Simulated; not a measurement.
# NiCr, PBEsol: a self-consistent calculation at fixed positions

Program: an electronic-structure code (development build), plane waves with its own PAW datasets. The cell is a known structure type with other elements put in, at an estimated volume, with no exact symmetry. It was generated, and needn't be a real material.

## Input

Lengths are in Å, energies in eV and positions fractional. Keys for the starting density, mixing and convergence are left out.

```yaml
crystal:
  lattice:
    - [2.48015316, -0.01224045, 0.00714627]
    - [0.00161041, 2.38204645, 0.1606881]
    - [0.11304547, 0.15997617, 3.67142139]
  atoms:
    - { symbol: Ni, position: [0.00321497, 0.996282567, 0.98812481], spin: 1.61, spin_axis: [0.0, 0.0, 1.0] }
    - { symbol: Cr, position: [0.459094001, 0.530224048, 0.496259027], spin: 2.42, spin_axis: [0.86603, 0.0, 0.5] }
kpoints:
  mp_grid: { grid: [7, 7, 5], shift: [0.5, 0.5, 0.0] }
magnetization:
  noncollinear: true
  spin_orbit: false
scf:
  occupations: { method: fermi_dirac }
hamiltonian:
  pseudopotentials: { kind: paw }
  xc: pbesol
basis:
  ecutwfc: 420
```

## Result

The moments were held by a constraint that the input above leaves out: spin_locking {"lock_directions": true}.

- Free energy: -9153.9238 eV per cell, -4576.9619 eV per atom (its zero depends on the PAW datasets)
- Energy extrapolated to zero smearing: -9153.8789 eV per cell
- Valence electrons: 32
- k-points at the start of the run: 123
- Spin: spinor wavefunctions, with every site's spin moment under 0.01 μB

Electrons near each atom are the smooth valence density's integral over a sphere (radii in Å: Ni 1.38, Cr 1.40). The spheres may overlap, only waves up to 11 Å⁻¹ are summed, and the values aren't ionic charges.

| Atom | Electrons |
|---|---|
| Ni 1 | 18.25 |
| Cr 2 | 14.01 |

Long-wave Fourier components of the smooth valence density, as its integral over the cell times exp(-iG·r), in electrons:

| h k l | d, Å | Re | Im |
|---|---|---|---|
| 0 0 1 | 3.652 | 4.18 | 0.86 |
| 1 0 0 | 2.479 | 4.40 | -2.32 |
| 0 1 0 | 2.373 | 4.23 | 1.75 |
| 0 1 1 | 2.099 | 17.6 | -0.08 |
| 1 0 1 | 2.084 | 17.3 | 2.48 |
| 1 0 -1 | 2.019 | 16.9 | 0.54 |
| 0 1 -1 | 1.896 | 15.9 | -1.80 |
| 0 0 2 | 1.826 | 15.4 | 1.71 |
| 1 -1 0 | 1.721 | 13.9 | 1.94 |
| 1 1 0 | 1.707 | 14.3 | 0.39 |
| 1 1 1 | 1.612 | 3.49 | 0.20 |
| 1 -1 -1 | 1.592 | 3.85 | -2.98 |
| 0 1 2 | 1.531 | 3.24 | 2.02 |
| 1 -1 1 | 1.524 | 3.88 | -1.80 |
